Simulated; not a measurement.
# K2Zr2Cu2B6, PBEsol: a self-consistent calculation at fixed positions

Program: an electronic-structure code (development build), plane waves with its own PAW datasets. The cell is a known structure type with other elements put in, then strained and with its atoms displaced. It was generated, and needn't be a real material.

## Input

Lengths are in Å, energies in eV and positions fractional. Keys for the starting density, mixing and convergence are left out.

```yaml
crystal:
  lattice:
    - [3.351725, 0.000145, 0.000685]
    - [1.675609, -5.861472, -0.001483]
    - [-0.001774, -0.002703, -8.685353]
  atoms:
    - { symbol: K, position: [0.721821, 0.532607, 0.758444] }
    - { symbol: K, position: [0.267807, 0.503785, 0.249328] }
    - { symbol: Zr, position: [0.038303, 0.002609, 0.979686] }
    - { symbol: Zr, position: [0.001983, 0.986544, 0.495091] }
    - { symbol: Cu, position: [0.472868, 0.068415, 0.751637], spin: 1.0 }
    - { symbol: Cu, position: [0.520365, 0.919027, 0.243734], spin: 1.0 }
    - { symbol: B, position: [0.047587, 0.905953, 0.758513] }
    - { symbol: B, position: [0.952567, 0.127963, 0.242512] }
    - { symbol: B, position: [0.367457, 0.253487, 0.94936] }
    - { symbol: B, position: [0.62645, 0.748908, 0.425047] }
    - { symbol: B, position: [0.6307, 0.757362, 0.077512] }
    - { symbol: B, position: [0.371383, 0.248464, 0.563101] }
kpoints:
  mp_grid: { grid: [6, 3, 2], shift: [0.0, 0.5, 0.0] }
magnetization:
  spin_polarized: true
scf:
  occupations: { method: fermi_dirac, width: 0.111 }
hamiltonian:
  pseudopotentials: { kind: paw }
  xc: pbesol
basis:
  ecutwfc: 420
```

## Result

- Free energy: -25368.9203 eV per cell, -2114.0767 eV per atom (its zero depends on the PAW datasets)
- Energy extrapolated to zero smearing: -25368.7973 eV per cell
- Valence electrons: 98
- k-points at the start of the run: 20
- Spin: collinear, with every site's spin moment under 0.01 μB

Electrons near each atom are the smooth valence density's integral over a sphere (radii in Å: K 1.40, Zr 1.40, Cu 1.40, B 1.15). The spheres may overlap, only waves up to 11 Å⁻¹ are summed, and the values aren't ionic charges.

| Atom | Electrons |
|---|---|
| K 1 | 8.01 |
| K 2 | 8.06 |
| Zr 3 | 10.86 |
| Zr 4 | 10.55 |
| Cu 5 | 19.66 |
| Cu 6 | 19.74 |
| B 7 | 3.16 |
| B 8 | 2.63 |
| B 9 | 2.64 |
| B 10 | 2.82 |
| B 11 | 2.93 |
| B 12 | 2.58 |

Long-wave Fourier components of the smooth valence density, as its integral over the cell times exp(-iG·r), in electrons:

| h k l | d, Å | Re | Im |
|---|---|---|---|
| 0 0 1 | 8.685 | 1.64 | 0.46 |
| 0 1 0 | 5.862 | 39.8 | 3.25 |
| 0 1 1 | 4.860 | 15.4 | 1.26 |
| 0 1 -1 | 4.857 | -14.3 | -2.64 |
| 0 0 2 | 4.343 | -28.2 | 2.12 |
| 0 1 2 | 3.490 | -4.68 | -1.37 |
| 0 1 -2 | 3.488 | -5.11 | -3.11 |
| 1 0 0 | 3.223 | -19.5 | -2.32 |
| 1 1 0 | 3.223 | -16.6 | -3.32 |
| 1 0 -1 | 3.022 | 2.55 | -1.77 |
| 1 1 -1 | 3.022 | 0.41 | -1.88 |
| 1 1 1 | 3.021 | -2.04 | -2.72 |
| 1 0 1 | 3.021 | -4.06 | -0.52 |
| 0 2 0 | 2.931 | 33.1 | 0.05 |

This state isn't known to be the ground state.
